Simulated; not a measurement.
# Hg2, r2SCAN: a self-consistent calculation at fixed positions

Program: an electronic-structure code (development build), plane waves with its own PAW datasets. The cell is a known structure type with other elements put in, at an estimated volume. It was generated, and needn't be a real material.

## Input

Lengths are in Å, energies in eV and positions fractional. Keys for the starting density, mixing and convergence are left out.

```yaml
crystal:
  lattice:
    - [1.78419, 3.090306, 0.0]
    - [-1.78419, 3.090306, 0.0]
    - [0.0, 0.0, 5.61302]
  atoms:
    - { symbol: Hg, position: [0.33333, 0.33334, 0.25] }
    - { symbol: Hg, position: [0.66666, 0.66667, 0.75] }
kpoints:
  mp_grid: { grid: [6, 6, 3], shift: [0.0, 0.0, 0.5] }
magnetization:
  spin_polarized: false
scf:
  occupations: { method: fermi_dirac }
  lower_state_search: "off"
hamiltonian:
  pseudopotentials: { kind: paw }
  xc: r2scan
basis:
  ecutwfc: 500
```

## Result

- Free energy: -27655.6551 eV per cell, -13827.8275 eV per atom (its zero depends on the PAW datasets)
- Energy extrapolated to zero smearing: -27655.6548 eV per cell
- Valence electrons: 40
- k-points at the start of the run: 14
- Spin: not polarised

Electrons near each atom are the smooth valence density's integral over a sphere (radii in Å: Hg 1.40). The spheres may overlap, only waves up to 11 Å⁻¹ are summed, and the values aren't ionic charges.

| Atom | Electrons |
|---|---|
| Hg 1 | 18.49 |
| Hg 2 | 18.49 |

Long-wave Fourier components of the smooth valence density, as its integral over the cell times exp(-iG·r), in electrons:

| h k l | d, Å | Re | Im |
|---|---|---|---|
| 0 1 0 | 3.090 | -12.9 | 0.00 |
| 1 0 0 | 3.090 | -12.9 | 0.00 |
| 1 1 0 | 3.090 | -12.9 | 0.00 |
| 0 0 2 | 2.807 | -23.7 | 0.00 |
| 0 1 1 | 2.707 | -19.8 | 0.00 |
| 0 1 -1 | 2.707 | 19.8 | 0.00 |
| 1 0 1 | 2.707 | -19.8 | 0.00 |
| 1 0 -1 | 2.707 | 19.8 | 0.00 |
| 1 1 1 | 2.707 | 19.8 | 0.00 |
| 1 1 -1 | 2.707 | -19.8 | 0.00 |
| 0 1 2 | 2.078 | 8.28 | 0.00 |
| 0 1 -2 | 2.078 | 8.28 | 0.00 |
| 1 0 2 | 2.078 | 8.28 | 0.00 |
| 1 0 -2 | 2.078 | 8.28 | 0.00 |

This state isn't known to be the ground state.
